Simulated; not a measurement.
# B4GdRh3GaRu3, LDA: a self-consistent calculation at fixed positions

Program: an electronic-structure code (development build), plane waves with its own PAW datasets. The cell is a stack of two films. It was generated, and needn't be a real material.

## Input

Lengths are in Å, energies in eV and positions fractional. Keys for the starting density, mixing and convergence are left out.

```yaml
crystal:
  lattice:
    - [5.365823, 0.017241, 0.010385]
    - [-2.667981, 4.526448, -0.02901]
    - [0.013808, -0.036568, 6.91393]
  atoms:
    - { symbol: B, position: [0.324838, 0.117388, 0.115707] }
    - { symbol: B, position: [0.671961, 0.789301, 0.119552] }
    - { symbol: Gd, position: [0.995966, 0.456007, 0.119533] }
    - { symbol: Rh, position: [0.498734, 0.459147, 0.347169] }
    - { symbol: Rh, position: [0.501825, 0.969842, 0.336456] }
    - { symbol: Rh, position: [0.002604, 0.960213, 0.340942] }
    - { symbol: Ga, position: [0.083609, 0.466801, 0.625786] }
    - { symbol: B, position: [0.410677, 0.128471, 0.621235] }
    - { symbol: B, position: [0.743096, 0.773389, 0.627694] }
    - { symbol: Ru, position: [0.581616, 0.45941, 0.833446] }
    - { symbol: Ru, position: [0.574307, 0.943148, 0.832718] }
    - { symbol: Ru, position: [0.090221, 0.953523, 0.812721] }
kpoints:
  mp_grid: { grid: [4, 4, 3], shift: [0.5, 0.0, 0.0] }
magnetization:
  spin_polarized: false
scf:
  occupations: { method: fermi_dirac }
  lower_state_search: "off"
hamiltonian:
  pseudopotentials: { kind: paw }
  xc: lda
basis:
  ecutwfc: 420
```

## Result

- Free energy: -49537.0721 eV per cell, -4128.0893 eV per atom (its zero depends on the PAW datasets)
- Energy extrapolated to zero smearing: -49536.5462 eV per cell
- Valence electrons: 142
- k-points at the start of the run: 24
- Spin: not polarised

Electrons near each atom are the smooth valence density's integral over a sphere (radii in Å: B 1.15, Gd 1.40, Rh 1.40, Ga 1.40, Ru 1.40). The spheres may overlap, only waves up to 11 Å⁻¹ are summed, and the values aren't ionic charges.

| Atom | Electrons |
|---|---|
| B 1 | 2.75 |
| B 2 | 2.77 |
| Gd 3 | 15.86 |
| Rh 4 | 16.51 |
| Rh 5 | 16.53 |
| Rh 6 | 16.51 |
| Ga 7 | 11.71 |
| B 8 | 3.04 |
| B 9 | 3.07 |
| Ru 10 | 15.53 |
| Ru 11 | 15.41 |
| Ru 12 | 15.53 |

Long-wave Fourier components of the smooth valence density, as its integral over the cell times exp(-iG·r), in electrons:

| h k l | d, Å | Re | Im |
|---|---|---|---|
| 0 0 1 | 6.914 | -1.89 | -2.82 |
| 1 0 0 | 4.631 | -6.11 | 0.87 |
| 1 -1 0 | 4.605 | 4.27 | -5.01 |
| 0 1 0 | 4.535 | 5.21 | 2.57 |
| 1 0 -1 | 3.851 | 4.09 | 6.86 |
| 1 -1 1 | 3.848 | -4.84 | -2.30 |
| 1 0 1 | 3.844 | 2.84 | 5.90 |
| 1 -1 -1 | 3.817 | -9.71 | -3.19 |
| 0 1 -1 | 3.810 | -0.71 | -0.29 |
| 0 1 1 | 3.774 | -6.41 | -0.11 |
| 0 0 2 | 3.457 | -32.3 | 30.9 |
| 1 -1 2 | 2.776 | 6.72 | 33.0 |
| 1 0 -2 | 2.773 | 14.3 | 31.6 |
| 1 0 2 | 2.768 | -0.23 | -33.2 |

This state isn't known to be the ground state.
